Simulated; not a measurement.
# I, r2SCAN: a self-consistent calculation at fixed positions

Program: an electronic-structure code (development build), plane waves with its own PAW datasets. The system is an isolated atom, molecule or cluster in a periodic box.

## Input

Lengths are in Å, energies in eV and positions fractional. Keys for the starting density, mixing and convergence are left out.

```yaml
crystal:
  lattice:
    - [10.522021, 0.0, 0.0]
    - [0.0, 10.522021, 0.0]
    - [0.0, 0.0, 10.522021]
  atoms:
    - { symbol: I, position: [0.5, 0.5, 0.5], spin: 1.0 }
kpoints:
  mp_grid: { grid: [1, 1, 1], shift: [0.0, 0.0, 0.0] }
magnetization:
  spin_polarized: true
scf:
  occupations: { method: fermi_dirac }
hamiltonian:
  pseudopotentials: { kind: paw }
  xc: r2scan
basis:
  ecutwfc: 500
```

## Result

- Free energy: -7526.7740 eV per cell, -7526.7740 eV per atom (its zero depends on the PAW datasets)
- Energy extrapolated to zero smearing: -7526.7556 eV per cell
- Valence electrons: 17
- k-points at the start of the run: 1 (the crystal's symmetry wasn't imposed)
- Spin: collinear
- Total spin moment of the cell: about -1.0 μB

Electrons near each atom are the smooth valence density's integral over a sphere (radii in Å: I 1.40). The spheres may overlap, only waves up to 11 Å⁻¹ are summed, and the values aren't ionic charges. The spin moments are the program's own, from other spheres that don't overlap.

| Atom | Electrons | Spin moment, μB |
|---|---|---|
| I 1 | 14.89 | -1.00 |

Long-wave Fourier components of the smooth valence density, as its integral over the cell times exp(-iG·r), in electrons:

| h k l | d, Å | Re | Im |
|---|---|---|---|
| 0 0 1 | 10.522 | -16.2 | 0.00 |
| 0 1 0 | 10.522 | -16.2 | 0.00 |
| 1 0 0 | 10.522 | -16.1 | 0.00 |
| 0 1 1 | 7.440 | 15.3 | 0.00 |
| 0 1 -1 | 7.440 | 15.5 | 0.00 |
| 1 0 1 | 7.440 | 15.3 | 0.00 |
| 1 0 -1 | 7.440 | 15.3 | 0.00 |
| 1 1 0 | 7.440 | 15.3 | 0.00 |
| 1 -1 0 | 7.440 | 15.3 | 0.00 |
| 1 1 1 | 6.075 | -14.6 | 0.00 |
| 1 1 -1 | 6.075 | -14.7 | 0.00 |
| 1 -1 1 | 6.075 | -14.7 | 0.00 |
| 1 -1 -1 | 6.075 | -14.6 | 0.00 |
| 0 0 2 | 5.261 | 14.0 | 0.00 |

This state isn't known to be the ground state.
